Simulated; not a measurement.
# NiZn, PBE: a self-consistent calculation at fixed positions

Program: an electronic-structure code (development build), plane waves with its own PAW datasets. The cell is a known structure type with other elements put in, at an estimated volume. It was generated, and needn't be a real material.

## Input

Lengths are in Å, energies in eV and positions fractional. Keys for the starting density, mixing and convergence are left out.

```yaml
crystal:
  lattice:
    - [2.870673, 0.0, 0.0]
    - [0.0, 2.870673, 0.0]
    - [0.0, 0.0, 2.870673]
  atoms:
    - { symbol: Ni, position: [0.0, 0.0, 0.0] }
    - { symbol: Zn, position: [0.5, 0.5, 0.5] }
kpoints:
  mp_grid: { grid: [6, 6, 6], shift: [0.5, 0.5, 0.5] }
magnetization:
  spin_polarized: false
scf:
  occupations: { method: gaussian, width: 0.1866 }
  lower_state_search: "off"
hamiltonian:
  pseudopotentials: { kind: paw }
  xc: pbe
basis:
  ecutwfc: 420
```

## Result

- Free energy: -9159.1962 eV per cell, -4579.5981 eV per atom (its zero depends on the PAW datasets)
- Energy extrapolated to zero smearing: -9159.1786 eV per cell
- Valence electrons: 30
- k-points at the start of the run: 10
- Spin: not polarised

Electrons near each atom are the smooth valence density's integral over a sphere (radii in Å: Ni 1.38, Zn 1.40). The spheres may overlap, only waves up to 11 Å⁻¹ are summed, and the values aren't ionic charges.

| Atom | Electrons |
|---|---|
| Ni 1 | 17.70 |
| Zn 2 | 11.58 |

Long-wave Fourier components of the smooth valence density, as its integral over the cell times exp(-iG·r), in electrons:

| h k l | d, Å | Re | Im |
|---|---|---|---|
| 0 0 1 | 2.871 | 5.10 | 0.00 |
| 0 1 0 | 2.871 | 5.10 | 0.00 |
| 1 0 0 | 2.871 | 5.10 | 0.00 |
| 0 1 1 | 2.030 | 17.0 | 0.00 |
| 0 1 -1 | 2.030 | 17.0 | 0.00 |
| 1 0 1 | 2.030 | 17.0 | 0.00 |
| 1 0 -1 | 2.030 | 17.0 | 0.00 |
| 1 1 0 | 2.030 | 17.0 | 0.00 |
| 1 -1 0 | 2.030 | 17.0 | 0.00 |
| 1 1 1 | 1.657 | 3.43 | 0.00 |
| 1 1 -1 | 1.657 | 3.43 | 0.00 |
| 1 -1 1 | 1.657 | 3.43 | 0.00 |
| 1 -1 -1 | 1.657 | 3.43 | 0.00 |
| 0 0 2 | 1.435 | 12.0 | 0.00 |

This state isn't known to be the ground state.
